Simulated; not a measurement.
# Lu2P2O8, PBE: a self-consistent calculation at fixed positions

Program: an electronic-structure code (development build), plane waves with its own PAW datasets. The cell is disordered. It was generated, and needn't be a real material.

## Input

Lengths are in Å, energies in eV and positions fractional. Keys for the starting density, mixing and convergence are left out.

```yaml
crystal:
  lattice:
    - [5.218713, -1.046125, -1.20173]
    - [-0.044694, 4.98889, 0.274981]
    - [0.01126, 0.31494, 5.37121]
  atoms:
    - { symbol: Lu, position: [0.885752, 0.498591, 0.248305] }
    - { symbol: Lu, position: [0.329885, 0.1166, 0.320575] }
    - { symbol: P, position: [0.091668, 0.586198, 0.787394] }
    - { symbol: P, position: [0.174444, 0.16019, 0.78124] }
    - { symbol: O, position: [0.402165, 0.89045, 0.773866] }
    - { symbol: O, position: [0.358138, 0.606927, 0.485785] }
    - { symbol: O, position: [0.588233, 0.214832, 0.859614] }
    - { symbol: O, position: [0.756979, 0.742566, 0.743987] }
    - { symbol: O, position: [0.323042, 0.669438, 0.134035] }
    - { symbol: O, position: [0.91402, 0.963, 0.991228] }
    - { symbol: O, position: [0.443961, 0.468858, 0.950485] }
    - { symbol: O, position: [0.963364, 0.885408, 0.537012] }
kpoints:
  mp_grid: { grid: [4, 4, 4], shift: [0.5, 0.5, 0.0] }
magnetization:
  spin_polarized: false
scf:
  occupations: { method: fermi_dirac }
  lower_state_search: "off"
hamiltonian:
  pseudopotentials: { kind: paw }
  xc: pbe
basis:
  ecutwfc: 420
```

## Result

- Free energy: -35495.0711 eV per cell, -2957.9226 eV per atom (its zero depends on the PAW datasets)
- Energy extrapolated to zero smearing: -35494.9685 eV per cell
- Valence electrons: 108
- k-points at the start of the run: 32
- Spin: not polarised

Electrons near each atom are the smooth valence density's integral over a sphere (radii in Å: Lu 1.40, P 1.39, O 0.95). The spheres may overlap, only waves up to 11 Å⁻¹ are summed, and the values aren't ionic charges.

| Atom | Electrons |
|---|---|
| Lu 1 | 22.71 |
| Lu 2 | 22.76 |
| P 3 | 4.97 |
| P 4 | 5.04 |
| O 5 | 5.53 |
| O 6 | 5.44 |
| O 7 | 5.45 |
| O 8 | 5.40 |
| O 9 | 5.53 |
| O 10 | 5.49 |
| O 11 | 5.55 |
| O 12 | 5.61 |

Long-wave Fourier components of the smooth valence density, as its integral over the cell times exp(-iG·r), in electrons:

| h k l | d, Å | Re | Im |
|---|---|---|---|
| 0 0 1 | 5.225 | 0.03 | -20.4 |
| 1 0 0 | 5.212 | 0.55 | -11.5 |
| 0 1 0 | 4.872 | -4.18 | -0.13 |
| 1 0 -1 | 4.155 | 5.18 | 17.0 |
| 1 -1 0 | 3.959 | -2.57 | -26.3 |
| 0 1 1 | 3.691 | -18.3 | 10.8 |
| 1 -1 -1 | 3.545 | 20.1 | -4.64 |
| 0 1 -1 | 3.448 | 5.57 | -11.6 |
| 1 0 1 | 3.353 | -8.50 | 0.05 |
| 1 1 0 | 3.260 | -17.6 | -7.47 |
| 1 1 -1 | 2.880 | 26.3 | -14.2 |
| 1 -1 1 | 2.872 | -21.9 | 17.9 |
| 1 1 1 | 2.664 | -5.95 | 23.5 |
| 0 0 2 | 2.613 | -21.7 | 14.9 |

This state isn't known to be the ground state.
